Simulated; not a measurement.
# P4Rb2, a composed functional: a self-consistent calculation at fixed positions

Program: an electronic-structure code (development build), plane waves with its own PAW datasets. The cell is a known structure type with other elements put in, then strained and with its atoms displaced. It was generated, and needn't be a real material.

## Input

Lengths are in Å, energies in eV and positions fractional. Keys for the starting density, mixing and convergence are left out.

```yaml
crystal:
  lattice:
    - [0.072435, 4.267973, 4.321225]
    - [4.414091, -0.025144, 4.418804]
    - [4.319789, 4.27125, 0.069158]
  atoms:
    - { symbol: P, position: [0.616333, 0.629061, 0.62164] }
    - { symbol: P, position: [0.1421, 0.633109, 0.632329] }
    - { symbol: P, position: [0.616865, 0.626041, 0.122663] }
    - { symbol: P, position: [0.629474, 0.134339, 0.616434] }
    - { symbol: Rb, position: [0.997399, 0.004153, 0.012651] }
    - { symbol: Rb, position: [0.24478, 0.244376, 0.25666] }
kpoints:
  mp_grid: { grid: [4, 4, 4], shift: [0.5, 0.0, 0.0] }
magnetization:
  spin_polarized: false
scf:
  occupations: { method: fermi_dirac }
  lower_state_search: "off"
hamiltonian:
  pseudopotentials: { kind: paw }
  xc: { exchange: r2scan, correlation: pbesol }
basis:
  ecutwfc: 500
```

## Result

- Free energy: -9613.8279 eV per cell, -1602.3046 eV per atom (its zero depends on the PAW datasets)
- Energy extrapolated to zero smearing: -9613.7751 eV per cell
- Valence electrons: 38
- k-points at the start of the run: 32
- Spin: not polarised

Electrons near each atom are the smooth valence density's integral over a sphere (radii in Å: P 1.39, Rb 1.40). The spheres may overlap, only waves up to 11 Å⁻¹ are summed, and the values aren't ionic charges.

| Atom | Electrons |
|---|---|
| P 1 | 3.98 |
| P 2 | 3.96 |
| P 3 | 3.97 |
| P 4 | 3.97 |
| Rb 5 | 7.50 |
| Rb 6 | 7.50 |

Long-wave Fourier components of the smooth valence density, as its integral over the cell times exp(-iG·r), in electrons:

| h k l | d, Å | Re | Im |
|---|---|---|---|
| 0 1 0 | 5.066 | 1.95 | -1.77 |
| 1 1 1 | 5.027 | 0.93 | 1.66 |
| 0 0 1 | 4.922 | 1.33 | -2.20 |
| 1 0 0 | 4.917 | 1.29 | -1.87 |
| 1 1 0 | 4.333 | 0.99 | -0.55 |
| 0 1 1 | 4.328 | -0.35 | -0.52 |
| 1 0 1 | 4.282 | 0.56 | -0.41 |
| 1 2 1 | 3.123 | 8.45 | -0.48 |
| 0 1 -1 | 3.056 | 8.27 | 0.70 |
| 1 -1 0 | 3.052 | 8.28 | 0.46 |
| 1 1 2 | 3.037 | 8.16 | -1.42 |
| 2 1 1 | 3.036 | 8.24 | 0.40 |
| 1 0 -1 | 3.005 | 8.07 | 0.67 |
| 1 2 0 | 2.644 | 4.75 | 5.14 |

This state isn't known to be the ground state.
